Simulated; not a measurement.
# Fe10Y2, PBE: a self-consistent calculation at fixed positions

Program: an electronic-structure code (development build), plane waves with its own PAW datasets. The cell is strained, with displaced atoms. It was generated, and needn't be a real material.

## Input

Lengths are in Å, energies in eV and positions fractional. Keys for the starting density, mixing and convergence are left out.

```yaml
crystal:
  lattice:
    - [2.335567, 4.086143, 0.008912]
    - [-2.35748, 4.107374, 3.964632]
    - [2.443733, -4.140014, 4.050269]
  atoms:
    - { symbol: Fe, position: [0.481191, 0.512611, 0.998794] }
    - { symbol: Fe, position: [0.491211, 0.995435, 0.496926] }
    - { symbol: Fe, position: [0.514597, 0.240994, 0.231868] }
    - { symbol: Fe, position: [0.533046, 0.743008, 0.752377] }
    - { symbol: Fe, position: [0.966451, 0.482457, 0.99313] }
    - { symbol: Fe, position: [0.029011, 0.988337, 0.483441] }
    - { symbol: "Y", position: [0.028889, 0.989238, 0.993711] }
    - { symbol: "Y", position: [0.99528, 0.514915, 0.50654] }
    - { symbol: Fe, position: [0.325242, 0.664411, 0.336385] }
    - { symbol: Fe, position: [0.316818, 0.181472, 0.824501] }
    - { symbol: Fe, position: [0.663624, 0.804697, 0.158471] }
    - { symbol: Fe, position: [0.67248, 0.337678, 0.666075] }
kpoints:
  mp_grid: { grid: [5, 3, 3], shift: [0.0, 0.5, 0.5] }
magnetization:
  spin_polarized: false
scf:
  occupations: { method: fermi_dirac }
  lower_state_search: "off"
hamiltonian:
  pseudopotentials: { kind: paw }
  xc: pbe
basis:
  ecutwfc: 420
```

## Result

- Free energy: -52499.2805 eV per cell, -4374.9400 eV per atom (its zero depends on the PAW datasets)
- Energy extrapolated to zero smearing: -52498.8168 eV per cell
- Valence electrons: 182
- k-points at the start of the run: 23
- Spin: not polarised

Electrons near each atom are the smooth valence density's integral over a sphere (radii in Å: Fe 1.40, Y 1.40). The spheres may overlap, only waves up to 11 Å⁻¹ are summed, and the values aren't ionic charges.

| Atom | Electrons |
|---|---|
| Fe 1 | 16.38 |
| Fe 2 | 16.23 |
| Fe 3 | 16.05 |
| Fe 4 | 16.32 |
| Fe 5 | 16.45 |
| Fe 6 | 16.28 |
| Y 7 | 9.17 |
| Y 8 | 9.22 |
| Fe 9 | 16.23 |
| Fe 10 | 16.15 |
| Fe 11 | 16.28 |
| Fe 12 | 16.15 |

Long-wave Fourier components of the smooth valence density, as its integral over the cell times exp(-iG·r), in electrons:

| h k l | d, Å | Re | Im |
|---|---|---|---|
| 0 0 1 | 5.818 | 1.58 | 0.64 |
| 0 1 0 | 5.687 | -3.79 | 3.02 |
| 0 1 -1 | 4.130 | -40.9 | 0.54 |
| 1 1 -1 | 4.104 | -37.0 | 2.41 |
| 1 0 0 | 4.074 | -36.7 | 0.09 |
| 1 1 0 | 4.065 | -0.89 | -9.16 |
| 1 0 -1 | 4.051 | 0.07 | 3.09 |
| 0 1 1 | 4.007 | -12.0 | -4.69 |
| 1 1 -2 | 2.920 | 1.84 | -7.36 |
| 0 0 2 | 2.909 | 10.6 | 0.64 |
| 1 0 1 | 2.903 | -2.93 | 4.19 |
| 1 2 -1 | 2.891 | 5.16 | 9.01 |
| 1 0 -2 | 2.878 | 6.23 | -10.2 |
| 1 1 1 | 2.878 | 9.93 | -6.24 |

This state isn't known to be the ground state.
